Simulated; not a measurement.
# Ni4Cr4Be4, r2SCAN: a self-consistent calculation at fixed positions

Program: an electronic-structure code (development build), plane waves with its own PAW datasets. The cell is a known structure type with other elements put in, at an estimated volume. It was generated, and needn't be a real material.

## Input

Lengths are in Å, energies in eV and positions fractional. Keys for the starting density, mixing and convergence are left out.

```yaml
crystal:
  lattice:
    - [5.248114, 0.0, 0.0]
    - [0.0, 3.211129, 0.0]
    - [0.0, 0.0, 5.990389]
  atoms:
    - { symbol: Ni, position: [0.1448, 0.25, 0.5613] }
    - { symbol: Ni, position: [0.3552, 0.75, 0.0613] }
    - { symbol: Ni, position: [0.6448, 0.25, 0.9387] }
    - { symbol: Ni, position: [0.8552, 0.75, 0.4387] }
    - { symbol: Cr, position: [0.0272, 0.25, 0.1715] }
    - { symbol: Cr, position: [0.4728, 0.75, 0.6715] }
    - { symbol: Cr, position: [0.5272, 0.25, 0.3285] }
    - { symbol: Cr, position: [0.9728, 0.75, 0.8285] }
    - { symbol: Be, position: [0.7667, 0.25, 0.6237] }
    - { symbol: Be, position: [0.7333, 0.75, 0.1237] }
    - { symbol: Be, position: [0.2667, 0.25, 0.8763] }
    - { symbol: Be, position: [0.2333, 0.75, 0.3763] }
kpoints:
  mp_grid: { grid: [4, 6, 3], shift: [0.5, 0.0, 0.0] }
magnetization:
  spin_polarized: false
scf:
  occupations: { method: fermi_dirac }
  lower_state_search: "off"
hamiltonian:
  pseudopotentials: { kind: paw }
  xc: r2scan
basis:
  ecutwfc: 500
```

## Result

- Free energy: -37281.8653 eV per cell, -3106.8221 eV per atom (its zero depends on the PAW datasets)
- Energy extrapolated to zero smearing: -37281.7472 eV per cell
- Valence electrons: 136
- k-points at the start of the run: 16
- Spin: not polarised

Electrons near each atom are the smooth valence density's integral over a sphere (radii in Å: Ni 1.38, Cr 1.40, Be 1.31). The spheres may overlap, only waves up to 11 Å⁻¹ are summed, and the values aren't ionic charges.

| Atom | Electrons |
|---|---|
| Ni 1 | 18.86 |
| Ni 2 | 18.86 |
| Ni 3 | 18.86 |
| Ni 4 | 18.86 |
| Cr 5 | 14.16 |
| Cr 6 | 14.16 |
| Cr 7 | 14.16 |
| Cr 8 | 14.16 |
| Be 9 | 3.72 |
| Be 10 | 3.72 |
| Be 11 | 3.72 |
| Be 12 | 3.72 |

Long-wave Fourier components of the smooth valence density, as its integral over the cell times exp(-iG·r), in electrons:

| h k l | d, Å | Re | Im |
|---|---|---|---|
| 1 0 1 | 3.947 | -14.4 | 0.00 |
| 1 0 -1 | 3.947 | -14.4 | 0.00 |
| 0 0 2 | 2.995 | 18.5 | 0.00 |
| 0 1 1 | 2.830 | -10.2 | 0.00 |
| 0 1 -1 | 2.830 | 10.2 | 0.00 |
| 2 0 0 | 2.624 | 17.6 | 0.00 |
| 1 0 2 | 2.601 | -30.6 | 0.00 |
| 1 0 -2 | 2.601 | 30.6 | 0.00 |
| 1 1 1 | 2.491 | 32.2 | 0.00 |
| 1 1 -1 | 2.491 | 32.2 | 0.00 |
| 1 -1 1 | 2.491 | -32.2 | 0.00 |
| 1 -1 -1 | 2.491 | -32.2 | 0.00 |
| 2 0 1 | 2.404 | 7.99 | 0.00 |
| 2 0 -1 | 2.404 | -7.99 | 0.00 |

This state isn't known to be the ground state.
